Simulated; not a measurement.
# W4Hg3Bi, BLYP: a self-consistent calculation at fixed positions

Program: an electronic-structure code (development build), plane waves with its own PAW datasets. The cell is a crystal's, with a point defect. It was generated, and needn't be a real material.

## Input

Lengths are in Å, energies in eV and positions fractional. Keys for the starting density, mixing and convergence are left out.

```yaml
crystal:
  lattice:
    - [3.629002, 0.033154, -3.601226]
    - [0.07333, 7.051898, 0.007023]
    - [3.464074, 0.040176, 3.436297]
  atoms:
    - { symbol: W, position: [0.997938, 0.994637, 0.984371] }
    - { symbol: W, position: [0.987005, 0.481776, 0.013133] }
    - { symbol: W, position: [0.51512, 0.997242, 0.484087] }
    - { symbol: W, position: [0.492826, 0.506421, 0.507533] }
    - { symbol: Hg, position: [0.997976, 0.255343, 0.505827] }
    - { symbol: Bi, position: [0.990643, 0.756675, 0.507794] }
    - { symbol: Hg, position: [0.505435, 0.254565, 0.008361] }
    - { symbol: Hg, position: [0.531942, 0.74706, 0.996041] }
kpoints:
  mp_grid: { grid: [4, 3, 4], shift: [0.0, 0.0, 0.5] }
magnetization:
  spin_polarized: false
scf:
  occupations: { method: gaussian, width: 0.2237 }
  lower_state_search: "off"
hamiltonian:
  pseudopotentials: { kind: paw }
  xc: blyp
basis:
  ecutwfc: 420
```

## Result

- Free energy: -95571.7973 eV per cell, -11946.4747 eV per atom (its zero depends on the PAW datasets)
- Energy extrapolated to zero smearing: -95571.6797 eV per cell
- Valence electrons: 131
- k-points at the start of the run: 24
- Spin: not polarised

Electrons near each atom are the smooth valence density's integral over a sphere (radii in Å: W 1.40, Hg 1.40, Bi 1.40). The spheres may overlap, only waves up to 11 Å⁻¹ are summed, and the values aren't ionic charges.

| Atom | Electrons |
|---|---|
| W 1 | 12.04 |
| W 2 | 12.03 |
| W 3 | 12.02 |
| W 4 | 12.02 |
| Hg 5 | 18.70 |
| Bi 6 | 12.97 |
| Hg 7 | 18.68 |
| Hg 8 | 18.71 |

Long-wave Fourier components of the smooth valence density, as its integral over the cell times exp(-iG·r), in electrons:

| h k l | d, Å | Re | Im |
|---|---|---|---|
| 0 1 0 | 7.051 | -0.83 | -5.39 |
| 1 0 0 | 5.112 | -4.76 | 6.41 |
| 0 0 1 | 4.879 | 5.06 | 0.31 |
| 1 1 0 | 4.165 | -2.11 | -5.45 |
| 1 -1 0 | 4.113 | 3.62 | 6.75 |
| 0 1 1 | 4.043 | -1.80 | 4.01 |
| 0 1 -1 | 3.982 | 0.69 | 3.34 |
| 1 0 1 | 3.543 | -16.9 | 4.93 |
| 0 2 0 | 3.525 | -17.3 | 4.17 |
| 1 0 -1 | 3.516 | -17.1 | 0.99 |
| 1 1 1 | 3.193 | -0.09 | 5.57 |
| 1 -1 -1 | 3.150 | 3.44 | -9.11 |
| 1 1 -1 | 3.143 | -2.01 | 0.71 |
| 1 -1 1 | 3.140 | 1.49 | -3.84 |

This state isn't known to be the ground state.
